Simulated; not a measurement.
# Li2Ta2O6H, r2SCAN: a self-consistent calculation at fixed positions

Program: an electronic-structure code (development build), plane waves with its own PAW datasets. The cell is a crystal's, with a point defect. It was generated, and needn't be a real material.

## Input

Lengths are in Å, energies in eV and positions fractional. Keys for the starting density, mixing and convergence are left out.

```yaml
crystal:
  lattice:
    - [2.649377, 4.617608, -0.019883]
    - [-2.617061, 4.59895, 0.038433]
    - [-0.062755, -3.062639, 4.682599]
  atoms:
    - { symbol: Li, position: [0.298252, 0.275345, 0.859504] }
    - { symbol: Li, position: [0.764302, 0.800924, 0.374059] }
    - { symbol: Ta, position: [0.001535, 0.00587, 0.00354] }
    - { symbol: Ta, position: [0.530864, 0.48261, 0.478278] }
    - { symbol: O, position: [0.13887, 0.341102, 0.212035] }
    - { symbol: O, position: [0.726762, 0.129667, 0.208637] }
    - { symbol: O, position: [0.361674, 0.719547, 0.21923] }
    - { symbol: O, position: [0.242897, 0.863975, 0.725479] }
    - { symbol: O, position: [0.916667, 0.560728, 0.704493] }
    - { symbol: O, position: [0.61246, 0.244196, 0.736873] }
    - { symbol: H, position: [0.081189, 0.993101, 0.481389] }
kpoints:
  mp_grid: { grid: [4, 4, 4], shift: [0.0, 0.5, 0.5] }
magnetization:
  spin_polarized: false
scf:
  occupations: { method: gaussian, width: 0.0275 }
  lower_state_search: "off"
hamiltonian:
  pseudopotentials: { kind: paw }
  xc: r2scan
basis:
  ecutwfc: 500
```

## Result

- Free energy: -23735.7518 eV per cell, -2157.7956 eV per atom (its zero depends on the PAW datasets)
- Energy extrapolated to zero smearing: -23735.7506 eV per cell
- Valence electrons: 69
- k-points at the start of the run: 32
- Spin: not polarised

Electrons near each atom are the smooth valence density's integral over a sphere (radii in Å: Li 1.40, Ta 1.40, O 0.95, H 0.66). The spheres may overlap, only waves up to 11 Å⁻¹ are summed, and the values aren't ionic charges.

| Atom | Electrons |
|---|---|
| Li 1 | 3.52 |
| Li 2 | 2.89 |
| Ta 3 | 11.66 |
| Ta 4 | 11.65 |
| O 5 | 5.78 |
| O 6 | 5.84 |
| O 7 | 5.84 |
| O 8 | 5.69 |
| O 9 | 5.75 |
| O 10 | 5.75 |
| H 11 | 0.50 |

Long-wave Fourier components of the smooth valence density, as its integral over the cell times exp(-iG·r), in electrons:

| h k l | d, Å | Re | Im |
|---|---|---|---|
| 0 0 1 | 4.688 | 0.10 | -1.19 |
| 1 1 -1 | 4.374 | 0.41 | 3.29 |
| 0 1 0 | 4.363 | -0.50 | -3.94 |
| 1 0 0 | 4.338 | 0.34 | -0.73 |
| 1 0 -1 | 3.872 | 14.2 | -6.22 |
| 1 1 0 | 3.862 | 17.6 | 1.36 |
| 0 1 -1 | 3.788 | 15.8 | -3.14 |
| 0 1 1 | 2.813 | 11.1 | -4.14 |
| 1 1 -2 | 2.790 | 9.17 | -0.23 |
| 1 0 1 | 2.767 | 9.48 | -2.56 |
| 2 1 -1 | 2.662 | 3.25 | -0.18 |
| 1 2 -1 | 2.645 | 3.28 | -2.67 |
| 1 -1 0 | 2.633 | 1.46 | -1.20 |
| 1 0 -2 | 2.416 | 1.81 | 5.64 |

This state isn't known to be the ground state.
